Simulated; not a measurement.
# PdSn3Ni2Ga3, r2SCAN: a self-consistent calculation at fixed positions

Program: an electronic-structure code (development build), plane waves with its own PAW datasets. The cell is a stack of two films. It was generated, and needn't be a real material.

## Input

Lengths are in Å, energies in eV and positions fractional. Keys for the starting density, mixing and convergence are left out.

```yaml
crystal:
  lattice:
    - [3.976698, 0.011532, 0.005626]
    - [-0.015105, -5.197083, -0.013381]
    - [0.010342, 0.01878, 7.232435]
  atoms:
    - { symbol: Pd, position: [0.308767, 0.821644, 0.093731], spin: 1.0 }
    - { symbol: Sn, position: [0.855425, 0.607067, 0.304425] }
    - { symbol: Sn, position: [0.352627, 0.345879, 0.103595] }
    - { symbol: Sn, position: [0.841893, 0.100933, 0.305751] }
    - { symbol: Ni, position: [0.526897, 0.747898, 0.552877], spin: 2.0 }
    - { symbol: Ni, position: [0.038735, 0.454906, 0.698368], spin: 2.0 }
    - { symbol: Ga, position: [0.547152, 0.611667, 0.838258] }
    - { symbol: Ga, position: [0.555605, 0.208339, 0.547328] }
    - { symbol: Ga, position: [0.075506, 0.964331, 0.690779] }
kpoints:
  mp_grid: { grid: [5, 4, 3], shift: [0.5, 0.0, 0.0] }
magnetization:
  spin_polarized: true
scf:
  occupations: { method: fermi_dirac }
hamiltonian:
  pseudopotentials: { kind: paw }
  xc: r2scan
basis:
  ecutwfc: 500
```

## Result

- Free energy: -48158.0963 eV per cell, -5350.8996 eV per atom (its zero depends on the PAW datasets)
- Energy extrapolated to zero smearing: -48158.0500 eV per cell
- Valence electrons: 135
- k-points at the start of the run: 31
- Spin: collinear, with every site's spin moment under 0.01 μB

Electrons near each atom are the smooth valence density's integral over a sphere (radii in Å: Pd 1.40, Sn 1.40, Ni 1.38, Ga 1.40). The spheres may overlap, only waves up to 11 Å⁻¹ are summed, and the values aren't ionic charges.

| Atom | Electrons |
|---|---|
| Pd 1 | 17.63 |
| Sn 2 | 12.72 |
| Sn 3 | 12.60 |
| Sn 4 | 12.89 |
| Ni 5 | 18.11 |
| Ni 6 | 17.74 |
| Ga 7 | 12.57 |
| Ga 8 | 12.63 |
| Ga 9 | 12.15 |

Long-wave Fourier components of the smooth valence density, as its integral over the cell times exp(-iG·r), in electrons:

| h k l | d, Å | Re | Im |
|---|---|---|---|
| 0 0 1 | 7.232 | -15.9 | 6.48 |
| 0 1 0 | 5.197 | -10.0 | 15.5 |
| 0 1 -1 | 4.231 | -1.71 | 13.9 |
| 0 1 1 | 4.210 | -8.89 | -7.65 |
| 1 0 0 | 3.977 | -10.2 | -3.95 |
| 0 0 2 | 3.616 | -10.5 | -30.8 |
| 1 0 1 | 3.489 | 4.06 | -20.2 |
| 1 0 -1 | 3.481 | -8.21 | -24.3 |
| 1 -1 0 | 3.167 | -3.28 | 9.56 |
| 1 1 0 | 3.149 | 4.04 | -15.1 |
| 0 1 -2 | 2.975 | 8.91 | 9.97 |
| 0 1 2 | 2.961 | 10.0 | -1.08 |
| 1 -1 1 | 2.907 | -1.89 | -1.35 |
| 1 -1 -1 | 2.895 | 12.1 | -8.24 |

This state isn't known to be the ground state.
